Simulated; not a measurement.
# O2Pd2, PBE: a self-consistent calculation at fixed positions

Program: an electronic-structure code (development build), plane waves with its own PAW datasets. The cell is strained, with displaced atoms. It was generated, and needn't be a real material.

## Input

Lengths are in Å, energies in eV and positions fractional. Keys for the starting density, mixing and convergence are left out.

```yaml
crystal:
  lattice:
    - [3.175824, 0.015746, 0.021515]
    - [0.015746, 3.016508, 0.042899]
    - [0.037829, 0.075428, 5.343966]
  atoms:
    - { symbol: O, position: [0.989226, 0.961555, 0.233116] }
    - { symbol: O, position: [0.013932, 0.004872, 0.695931] }
    - { symbol: Pd, position: [0.517954, 0.022269, 0.051454] }
    - { symbol: Pd, position: [0.020339, 0.5728, 0.517938] }
kpoints:
  mp_grid: { grid: [6, 6, 4], shift: [0.0, 0.0, 0.0] }
magnetization:
  spin_polarized: false
scf:
  occupations: { method: fermi_dirac }
  lower_state_search: "off"
hamiltonian:
  pseudopotentials: { kind: paw }
  xc: pbe
basis:
  ecutwfc: 420
```

## Result

- Free energy: -15073.7547 eV per cell, -3768.4387 eV per atom (its zero depends on the PAW datasets)
- Energy extrapolated to zero smearing: -15073.7210 eV per cell
- Valence electrons: 48
- k-points at the start of the run: 76
- Spin: not polarised

Electrons near each atom are the smooth valence density's integral over a sphere (radii in Å: O 0.95, Pd 1.40). The spheres may overlap, only waves up to 11 Å⁻¹ are summed, and the values aren't ionic charges.

| Atom | Electrons |
|---|---|
| O 1 | 5.84 |
| O 2 | 5.92 |
| Pd 3 | 17.68 |
| Pd 4 | 18.49 |

Long-wave Fourier components of the smooth valence density, as the integral over the cell of the density times exp(-iG·r), in electrons:

| h k l | d, Å | Re | Im |
|---|---|---|---|
| 0 0 1 | 5.342 | -1.89 | -3.44 |
| 1 0 0 | 3.175 | 8.76 | -0.23 |
| 0 1 0 | 3.015 | 9.65 | 4.47 |
| 1 0 1 | 2.746 | -20.5 | 7.03 |
| 1 0 -1 | 2.713 | -22.5 | -1.71 |
| 0 0 2 | 2.671 | 11.5 | -12.1 |
| 0 1 1 | 2.658 | 18.2 | -10.2 |
| 0 1 -1 | 2.595 | 17.6 | -1.43 |
| 1 1 0 | 2.197 | -8.64 | 7.42 |
| 1 -1 0 | 2.176 | -9.64 | -3.70 |
| 1 0 2 | 2.058 | -4.03 | 0.14 |
| 1 1 1 | 2.054 | -0.01 | -0.54 |
| 1 0 -2 | 2.030 | -4.31 | -0.59 |
| 0 1 2 | 2.028 | -5.92 | -3.66 |

This state isn't known to be the ground state.
